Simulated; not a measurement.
# NaCl, r2SCAN: a self-consistent calculation at fixed positions

Program: an electronic-structure code (development build), plane waves with its own PAW datasets. The cell matches entry 1000041 of the Crystallography Open Database, at 1.091 times its volume per atom.

## Input

Lengths are in Å, energies in eV and positions fractional. Keys for the starting density, mixing and convergence are left out.

```yaml
crystal:
  lattice:
    - [0.0, 2.892883, 2.892883]
    - [2.892883, 0.0, 2.892883]
    - [2.892883, 2.892883, 0.0]
  atoms:
    - { symbol: Na, position: [0.0, 0.0, 0.0] }
    - { symbol: Cl, position: [0.5, 0.5, 0.5] }
kpoints:
  mp_grid: { grid: [5, 5, 5], shift: [0.0, 0.0, 0.0] }
magnetization:
  spin_polarized: false
scf:
  occupations: { method: cold, width: 0.0138 }
  lower_state_search: "off"
hamiltonian:
  pseudopotentials: { kind: paw }
  xc: r2scan
basis:
  ecutwfc: 500
```

## Result

- Free energy: -2576.2970 eV per cell, -1288.1485 eV per atom (its zero depends on the PAW datasets)
- Energy extrapolated to zero smearing: -2576.2970 eV per cell
- Valence electrons: 16
- k-points at the start of the run: 10
- Spin: not polarised

Electrons near each atom are the smooth valence density's integral over a sphere (radii in Å: Na 1.40, Cl 1.28). The spheres may overlap, only waves up to 11 Å⁻¹ are summed, and the values aren't ionic charges.

| Atom | Electrons |
|---|---|
| Na 1 | 8.20 |
| Cl 2 | 6.24 |

Long-wave Fourier components of the smooth valence density, as its integral over the cell times exp(-iG·r), in electrons:

| h k l | d, Å | Re | Im |
|---|---|---|---|
| 0 0 1 | 3.340 | 2.83 | 0.00 |
| 0 1 0 | 3.340 | 2.83 | 0.00 |
| 1 0 0 | 3.340 | 2.83 | 0.00 |
| 1 1 1 | 3.340 | 2.83 | 0.00 |
| 0 1 1 | 2.893 | 9.92 | 0.00 |
| 1 0 1 | 2.893 | 9.92 | 0.00 |
| 1 1 0 | 2.893 | 9.92 | 0.00 |
| 0 1 -1 | 2.046 | 6.90 | 0.00 |
| 1 0 -1 | 2.046 | 6.90 | 0.00 |
| 1 1 2 | 2.046 | 6.90 | 0.00 |
| 1 2 1 | 2.046 | 6.90 | 0.00 |
| 1 -1 0 | 2.046 | 6.90 | 0.00 |
| 2 1 1 | 2.046 | 6.90 | 0.00 |
| 0 1 2 | 1.744 | 4.04 | 0.00 |

This state isn't known to be the ground state.
